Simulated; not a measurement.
# SrGaHRu, PBE0: a self-consistent calculation at fixed positions

Program: an electronic-structure code (development build), plane waves with its own PAW datasets. The cell is a known structure type with other elements put in, at an estimated volume. It was generated, and needn't be a real material.

## Input

Lengths are in Å, energies in eV and positions fractional. Keys for the starting density, mixing and convergence are left out.

```yaml
crystal:
  lattice:
    - [2.09683, 3.631815, 0.0]
    - [-2.09683, 3.631815, 0.0]
    - [0.0, 0.0, 5.009141]
  atoms:
    - { symbol: Sr, position: [0.0, 0.0, 0.0] }
    - { symbol: Ga, position: [0.6667, 0.6666, 0.5494] }
    - { symbol: H, position: [0.6667, 0.6666, 0.9031] }
    - { symbol: Ru, position: [0.3333, 0.3334, 0.4444] }
kpoints:
  mp_grid: { grid: [3, 3, 2], shift: [0, 0, 0] }
magnetization:
  spin_polarized: false
scf:
  occupations: { method: fermi_dirac }
hamiltonian:
  pseudopotentials: { kind: paw }
  xc: pbe0
basis:
  ecutwfc: 420
```

## Result

The hybrid ran on the mesh above. Its free energy and density were then corrected to a 5×5×4 mesh, by adding the change that a PBE run showed between the two meshes.

- Free energy: -13225.5018 eV per cell, -3306.3754 eV per atom (its zero depends on the PAW datasets)
- Valence electrons: 40
- k-points at the start of the run: 8
- Spin: not polarised

Electrons near each atom are the smooth valence density's integral over a sphere (radii in Å: Sr 1.40, Ga 1.40, H 0.66, Ru 1.40). The spheres may overlap, only waves up to 11 Å⁻¹ are summed, and the values aren't ionic charges.

| Atom | Electrons |
|---|---|
| Sr 1 | 8.01 |
| Ga 2 | 12.32 |
| H 3 | 0.68 |
| Ru 4 | 15.15 |

Long-wave Fourier components of the smooth valence density, as its integral over the cell times exp(-iG·r), in electrons:

| h k l | d, Å | Re | Im |
|---|---|---|---|
| 0 0 1 | 5.009 | -15.3 | -0.60 |
| 0 1 0 | 3.632 | -5.44 | -0.46 |
| 1 1 0 | 3.632 | -5.43 | 0.47 |
| 1 0 0 | 3.632 | -5.43 | -0.47 |
| 0 1 1 | 2.940 | 7.41 | 0.94 |
| 0 1 -1 | 2.940 | 18.5 | 0.81 |
| 1 0 1 | 2.940 | 7.41 | 0.94 |
| 1 0 -1 | 2.940 | 18.5 | 0.81 |
| 1 1 1 | 2.940 | 18.5 | -0.81 |
| 1 1 -1 | 2.940 | 7.41 | -0.94 |
| 0 0 2 | 2.505 | 16.6 | 0.90 |
| 1 2 0 | 2.097 | 16.7 | 0.00 |
| 1 -1 0 | 2.097 | 16.7 | 0.00 |
| 2 1 0 | 2.097 | 16.7 | 0.00 |

This state isn't known to be the ground state.
